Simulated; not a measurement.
# Lu2Al4, r2SCAN: a self-consistent calculation at fixed positions

Program: an electronic-structure code (development build), plane waves with its own PAW datasets. The cell is a known structure type with other elements put in, at an estimated volume. It was generated, and needn't be a real material.

## Input

Lengths are in Å, energies in eV and positions fractional. Keys for the starting density, mixing and convergence are left out.

```yaml
crystal:
  lattice:
    - [0.0, 3.934636, 3.934636]
    - [3.934636, 0.0, 3.934636]
    - [3.934636, 3.934636, 0.0]
  atoms:
    - { symbol: Lu, position: [0.125, 0.125, 0.125] }
    - { symbol: Lu, position: [0.875, 0.875, 0.875] }
    - { symbol: Al, position: [0.5, 0.5, 0.5] }
    - { symbol: Al, position: [0.0, 0.5, 0.5] }
    - { symbol: Al, position: [0.5, 0.5, 0.0] }
    - { symbol: Al, position: [0.5, 0.0, 0.5] }
kpoints:
  mp_grid: { grid: [4, 4, 4], shift: [0.0, 0.0, 0.0] }
magnetization:
  spin_polarized: false
scf:
  occupations: { method: cold, width: 0.1025 }
  lower_state_search: "off"
hamiltonian:
  pseudopotentials: { kind: paw }
  xc: r2scan
basis:
  ecutwfc: 500
```

## Result

- Free energy: -31652.3466 eV per cell, -5275.3911 eV per atom (its zero depends on the PAW datasets)
- Energy extrapolated to zero smearing: -31652.3451 eV per cell
- Valence electrons: 62
- k-points at the start of the run: 8
- Spin: not polarised

Electrons near each atom are the smooth valence density's integral over a sphere (radii in Å: Lu 1.40, Al 1.40). The spheres may overlap, only waves up to 11 Å⁻¹ are summed, and the values aren't ionic charges.

| Atom | Electrons |
|---|---|
| Lu 1 | 22.83 |
| Lu 2 | 22.83 |
| Al 3 | 2.12 |
| Al 4 | 2.12 |
| Al 5 | 2.12 |
| Al 6 | 2.12 |

Long-wave Fourier components of the smooth valence density, as its integral over the cell times exp(-iG·r), in electrons:

| h k l | d, Å | Re | Im |
|---|---|---|---|
| 0 1 0 | 4.543 | 26.3 | 0.00 |
| 1 0 0 | 4.543 | 26.3 | 0.00 |
| 0 0 1 | 4.543 | 26.3 | 0.00 |
| 1 1 1 | 4.543 | -26.3 | 0.00 |
| 1 -1 0 | 2.782 | 32.7 | 0.00 |
| 0 1 -1 | 2.782 | 32.7 | 0.00 |
| 1 0 -1 | 2.782 | 32.7 | 0.00 |
| 1 2 1 | 2.782 | -32.7 | 0.00 |
| 2 1 1 | 2.782 | -32.7 | 0.00 |
| 1 1 2 | 2.782 | -32.7 | 0.00 |
| 1 2 0 | 2.373 | -20.7 | 0.00 |
| 1 -1 1 | 2.373 | 20.7 | 0.00 |
| 1 -1 -1 | 2.373 | 20.7 | 0.00 |
| 2 1 0 | 2.373 | -20.7 | 0.00 |

This state isn't known to be the ground state.
